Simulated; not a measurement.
# ZnF2, RPBE: a self-consistent calculation at fixed positions

Program: an electronic-structure code (development build), plane waves with its own PAW datasets. The cell is a known structure type with other elements put in, then strained and with its atoms displaced. It was generated, and needn't be a real material.

## Input

Lengths are in Å, energies in eV and positions fractional. Keys for the starting density, mixing and convergence are left out.

```yaml
crystal:
  lattice:
    - [0.005035, 2.526555, 2.488898]
    - [2.478771, -0.00479, 2.498722]
    - [2.499467, 2.557075, -0.025485]
  atoms:
    - { symbol: Zn, position: [0.96469, 0.039976, 0.974813] }
    - { symbol: F, position: [0.218466, 0.322437, 0.248843] }
    - { symbol: F, position: [0.805448, 0.734805, 0.747801] }
kpoints:
  mp_grid: { grid: [6, 6, 6], shift: [0.0, 0.0, 0.5] }
magnetization:
  spin_polarized: false
scf:
  occupations: { method: methfessel_paxton, width: 0.0219 }
  lower_state_search: "off"
hamiltonian:
  pseudopotentials: { kind: paw }
  xc: rpbe
basis:
  ecutwfc: 420
```

## Result

- Free energy: -4945.8038 eV per cell, -1648.6013 eV per atom (its zero depends on the PAW datasets)
- Energy extrapolated to zero smearing: -4945.8038 eV per cell
- Valence electrons: 26
- k-points at the start of the run: 108
- Spin: not polarised

Electrons near each atom are the smooth valence density's integral over a sphere (radii in Å: Zn 1.40, F 0.96). The spheres may overlap, only waves up to 11 Å⁻¹ are summed, and the values aren't ionic charges.

| Atom | Electrons |
|---|---|
| Zn 1 | 11.29 |
| F 2 | 6.75 |
| F 3 | 6.76 |

Long-wave Fourier components of the smooth valence density, as its integral over the cell times exp(-iG·r), in electrons:

| h k l | d, Å | Re | Im |
|---|---|---|---|
| 0 0 1 | 2.930 | 8.15 | 1.30 |
| 0 1 0 | 2.898 | 5.09 | -1.52 |
| 1 1 1 | 2.891 | 8.21 | 1.04 |
| 1 0 0 | 2.884 | 10.9 | 1.58 |
| 1 0 1 | 2.544 | -2.47 | 3.48 |
| 1 1 0 | 2.506 | -1.94 | 2.27 |
| 0 1 1 | 2.486 | -1.76 | 0.89 |
| 0 1 -1 | 1.798 | 12.1 | -3.66 |
| 1 1 2 | 1.787 | 12.5 | 0.07 |
| 2 1 1 | 1.773 | 11.8 | -0.05 |
| 1 0 -1 | 1.771 | 12.5 | -0.19 |
| 1 -1 0 | 1.769 | 11.1 | 3.30 |
| 1 2 1 | 1.760 | 11.8 | -3.41 |
| 1 0 2 | 1.540 | 2.92 | 2.71 |

This state isn't known to be the ground state.
